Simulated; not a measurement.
# KF6Cr, a composed functional: a self-consistent calculation at fixed positions

Program: an electronic-structure code (development build), plane waves with its own PAW datasets. The cell is a known structure type with other elements put in, then strained and with its atoms displaced. It was generated, and needn't be a real material.

## Input

Lengths are in Å, energies in eV and positions fractional. Keys for the starting density, mixing and convergence are left out.

```yaml
crystal:
  lattice:
    - [3.657801, 2.163336, 2.427122]
    - [-3.605957, 2.131099, 2.375939]
    - [-0.001995, -4.255605, 2.367003]
  atoms:
    - { symbol: K, position: [0.511801, 0.522437, 0.455136] }
    - { symbol: F, position: [0.24562, 0.90679, 0.293377] }
    - { symbol: F, position: [0.279359, 0.261221, 0.926874] }
    - { symbol: F, position: [0.890237, 0.27453, 0.21848] }
    - { symbol: F, position: [0.716437, 0.129996, 0.798786] }
    - { symbol: F, position: [0.088279, 0.711122, 0.722084] }
    - { symbol: F, position: [0.713496, 0.774863, 0.085868] }
    - { symbol: Cr, position: [0.023458, 0.986738, 0.989147] }
kpoints:
  mp_grid: { grid: [2, 2, 2], shift: [0, 0, 0] }
magnetization:
  spin_polarized: false
scf:
  occupations: { method: fermi_dirac, width: 0.0363 }
hamiltonian:
  pseudopotentials: { kind: paw }
  xc: { exchange: pbe, correlation: pbe, exx: { coeff: 0.226 } }
basis:
  ecutwfc: 420
```

## Result

The hybrid ran on the mesh above. Its free energy and density were then corrected to a 4×4×4 mesh, by adding the change that a PBE run showed between the two meshes.

- Free energy: -9764.6459 eV per cell, -1220.5807 eV per atom (its zero depends on the PAW datasets)
- Valence electrons: 65
- k-points at the start of the run: 8
- Spin: not polarised

Electrons near each atom are the smooth valence density's integral over a sphere (radii in Å: K 1.40, F 0.96, Cr 1.40). The spheres may overlap, only waves up to 11 Å⁻¹ are summed, and the values aren't ionic charges.

| Atom | Electrons |
|---|---|
| K 1 | 7.83 |
| F 2 | 6.68 |
| F 3 | 6.68 |
| F 4 | 6.69 |
| F 5 | 6.66 |
| F 6 | 6.67 |
| F 7 | 6.68 |
| Cr 8 | 14.81 |

Long-wave Fourier components of the smooth valence density, as its integral over the cell times exp(-iG·r), in electrons:

| h k l | d, Å | Re | Im |
|---|---|---|---|
| 1 0 0 | 4.792 | 10.9 | -0.49 |
| 0 0 1 | 4.750 | 16.2 | -1.69 |
| 0 1 0 | 4.714 | 12.1 | 0.51 |
| 1 0 -1 | 3.694 | 11.8 | 0.92 |
| 0 1 -1 | 3.666 | 14.3 | -4.82 |
| 1 -1 0 | 3.631 | 10.0 | -2.39 |
| 1 1 0 | 3.142 | 14.3 | -0.23 |
| 1 0 1 | 3.124 | 12.9 | 3.82 |
| 0 1 1 | 3.097 | 15.9 | -4.09 |
| 1 1 -1 | 2.935 | 14.3 | 3.45 |
| 1 -1 1 | 2.889 | 13.7 | -0.22 |
| 1 -1 -1 | 2.881 | 10.4 | 4.70 |
| 2 0 0 | 2.396 | -3.45 | -4.96 |
| 1 1 1 | 2.390 | -20.6 | 0.54 |

This state isn't known to be the ground state.
